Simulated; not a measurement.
# Ca3, PBE: a self-consistent calculation at fixed positions

Program: an electronic-structure code (development build), plane waves with its own PAW datasets. The cell is a known structure type with other elements put in, then strained and with its atoms displaced. It was generated, and needn't be a real material.

## Input

Lengths are in Å, energies in eV and positions fractional. Keys for the starting density, mixing and convergence are left out.

```yaml
crystal:
  lattice:
    - [2.017846, 3.532539, 0.008416]
    - [-2.056162, 3.554661, -0.008641]
    - [0.026499, -0.000202, 6.328233]
  atoms:
    - { symbol: Ca, position: [0.008373, 0.009877, 0.987812] }
    - { symbol: Ca, position: [0.367526, 0.318609, 0.243655] }
    - { symbol: Ca, position: [0.655946, 0.672231, 0.736006] }
kpoints:
  mp_grid: { grid: [5, 5, 3], shift: [0.0, 0.5, 0.5] }
magnetization:
  spin_polarized: false
scf:
  occupations: { method: fermi_dirac }
  lower_state_search: "off"
hamiltonian:
  pseudopotentials: { kind: paw }
  xc: pbe
basis:
  ecutwfc: 420
```

## Result

- Free energy: -5447.7007 eV per cell, -1815.9002 eV per atom (its zero depends on the PAW datasets)
- Energy extrapolated to zero smearing: -5447.6763 eV per cell
- Valence electrons: 30
- k-points at the start of the run: 38
- Spin: not polarised

Electrons near each atom are the smooth valence density's integral over a sphere (radii in Å: Ca 1.40). The spheres may overlap, only waves up to 11 Å⁻¹ are summed, and the values aren't ionic charges.

| Atom | Electrons |
|---|---|
| Ca 1 | 8.76 |
| Ca 2 | 8.53 |
| Ca 3 | 8.54 |

Long-wave Fourier components of the smooth valence density, as its integral over the cell times exp(-iG·r), in electrons:

| h k l | d, Å | Re | Im |
|---|---|---|---|
| 0 0 1 | 6.328 | 8.11 | 0.63 |
| 0 1 0 | 3.549 | 0.68 | -0.56 |
| 1 1 0 | 3.543 | 0.81 | -0.48 |
| 1 0 0 | 3.515 | -1.48 | 0.24 |
| 0 0 2 | 3.164 | -5.65 | -0.58 |
| 0 1 -1 | 3.105 | 15.8 | -1.14 |
| 1 1 1 | 3.092 | 15.9 | -0.02 |
| 1 1 -1 | 3.092 | -4.54 | 0.03 |
| 0 1 1 | 3.086 | -4.37 | -0.85 |
| 1 0 1 | 3.083 | -3.14 | 0.22 |
| 1 0 -1 | 3.064 | 14.3 | -1.94 |
| 0 1 -2 | 2.370 | 7.88 | -1.30 |
| 1 0 2 | 2.360 | 10.4 | 0.77 |
| 1 1 2 | 2.360 | 7.84 | 0.46 |

This state isn't known to be the ground state.
